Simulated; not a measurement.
# SmCd, a composed functional: a self-consistent calculation at fixed positions

Program: an electronic-structure code (development build), plane waves with its own PAW datasets. The cell matches entry 1524567 of the Crystallography Open Database, at 0.977 times its volume per atom.

## Input

Lengths are in Å, energies in eV and positions fractional. Keys for the starting density, mixing and convergence are left out.

```yaml
crystal:
  lattice:
    - [3.74169231, 0.0, 0.0]
    - [0.0, 3.74169231, 0.0]
    - [0.0, 0.0, 3.74169231]
  atoms:
    - { symbol: Sm, position: [0.5, 0.5, 0.5], spin: 5.0 }
    - { symbol: Cd, position: [0.0, 0.0, 0.0], spin: 0.0 }
kpoints:
  mp_grid: { grid: [3, 3, 3], shift: [0, 0, 0] }
magnetization:
  spin_polarized: true
scf:
  occupations: { method: fermi_dirac }
hamiltonian:
  pseudopotentials: { kind: paw }
  xc: { preset: r2scan0, exx: 0.188 }
basis:
  ecutwfc: 500
```

## Result

The hybrid ran on the mesh above. Its free energy and density were then corrected to a 5×5×5 mesh, by adding the change that an r2SCAN run showed between the two meshes.

- Free energy: -16524.8977 eV per cell, -8262.4489 eV per atom (its zero depends on the PAW datasets)
- Valence electrons: 36
- Spin: collinear
- Total spin moment of the cell: about 5.9 μB

Electrons near each atom are the smooth valence density's integral over a sphere (radii in Å: Sm 1.40, Cd 1.40). The spheres may overlap, only waves up to 11 Å⁻¹ are summed, and the values aren't ionic charges. The spin moments are the program's own, from other spheres that don't overlap.

| Atom | Electrons | Spin moment, μB |
|---|---|---|
| Sm 1 | 13.71 | 5.44 |
| Cd 2 | 18.88 | -0.03 |

Long-wave Fourier components of the smooth valence density, as its integral over the cell times exp(-iG·r), in electrons:

| h k l | d, Å | Re | Im |
|---|---|---|---|
| 0 0 1 | 3.742 | 4.94 | 0.00 |
| 0 1 0 | 3.742 | 4.95 | 0.00 |
| 1 0 0 | 3.742 | 4.93 | 0.00 |
| 0 1 1 | 2.646 | 19.9 | 0.00 |
| 0 1 -1 | 2.646 | 19.9 | 0.00 |
| 1 0 1 | 2.646 | 19.9 | 0.00 |
| 1 0 -1 | 2.646 | 19.9 | 0.00 |
| 1 1 0 | 2.646 | 19.8 | 0.00 |
| 1 -1 0 | 2.646 | 19.8 | 0.00 |
| 1 1 1 | 2.160 | 4.07 | 0.00 |
| 1 1 -1 | 2.160 | 4.07 | 0.00 |
| 1 -1 1 | 2.160 | 4.06 | 0.00 |
| 1 -1 -1 | 2.160 | 4.06 | 0.00 |
| 0 0 2 | 1.871 | 13.0 | 0.00 |

This state isn't known to be the ground state. A hybrid can settle in a wrong state on a partly filled d or f shell, so these values are doubtful.
